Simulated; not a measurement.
# C2S4, a composed functional: a self-consistent calculation at fixed positions

Program: an electronic-structure code (development build), plane waves with its own PAW datasets. The cell matches entry 1506830 of the Crystallography Open Database, at 1.044 times its volume per atom.

## Input

Lengths are in Å, energies in eV and positions fractional. Keys for the starting density, mixing and convergence are left out.

```yaml
crystal:
  lattice:
    - [2.949701, 2.645165, 0.0]
    - [2.949701, -2.645165, 0.0]
    - [0.0, 0.0, -8.162526]
  atoms:
    - { symbol: C, position: [0.0, 0.0, 0.0] }
    - { symbol: C, position: [0.5, 0.5, 0.5] }
    - { symbol: S, position: [0.2237, 0.7763, 0.8732] }
    - { symbol: S, position: [0.2763, 0.7237, 0.3732] }
    - { symbol: S, position: [0.7763, 0.2237, 0.1268] }
    - { symbol: S, position: [0.7237, 0.2763, 0.6268] }
kpoints:
  mp_grid: { grid: [3, 3, 2], shift: [0, 0, 0] }
magnetization:
  spin_polarized: false
scf:
  occupations: { method: fermi_dirac }
hamiltonian:
  pseudopotentials: { kind: paw }
  xc:
    exchange: pbe
    correlation: pbe
    exx: [{ coeff: 0.251, omega: 1.17 }, { coeff: 0.043 }]
basis:
  ecutwfc: 420
```

## Result

The hybrid ran on the mesh above. Its free energy and density were then corrected to a 5×5×3 mesh, by adding the change that a PBE run showed between the two meshes.

- Free energy: -4108.9797 eV per cell, -684.8299 eV per atom (its zero depends on the PAW datasets)
- Valence electrons: 32
- k-points at the start of the run: 8
- Spin: not polarised

Electrons near each atom are the smooth valence density's integral over a sphere (radii in Å: C 1.06, S 1.32). The spheres may overlap, only waves up to 11 Å⁻¹ are summed, and the values aren't ionic charges.

| Atom | Electrons |
|---|---|
| C 1 | 4.24 |
| C 2 | 4.24 |
| S 3 | 5.67 |
| S 4 | 5.67 |
| S 5 | 5.67 |
| S 6 | 5.67 |

Long-wave Fourier components of the smooth valence density, as its integral over the cell times exp(-iG·r), in electrons:

| h k l | d, Å | Re | Im |
|---|---|---|---|
| 0 0 2 | 4.081 | 5.58 | 0.00 |
| 0 1 1 | 3.547 | 6.75 | 0.00 |
| 0 1 -1 | 3.547 | 6.75 | 0.00 |
| 1 0 1 | 3.547 | 6.75 | 0.00 |
| 1 0 -1 | 3.547 | 6.75 | 0.00 |
| 1 1 0 | 2.950 | 14.2 | 0.00 |
| 0 1 2 | 2.834 | -9.13 | 0.00 |
| 0 1 -2 | 2.834 | 9.13 | 0.00 |
| 1 0 2 | 2.834 | 9.13 | 0.00 |
| 1 0 -2 | 2.834 | -9.13 | 0.00 |
| 1 -1 0 | 2.645 | -3.75 | 0.00 |
| 1 -1 1 | 2.516 | 2.01 | 0.00 |
| 1 -1 -1 | 2.516 | -2.01 | 0.00 |
| 1 1 2 | 2.391 | 3.37 | 0.00 |

This state isn't known to be the ground state.
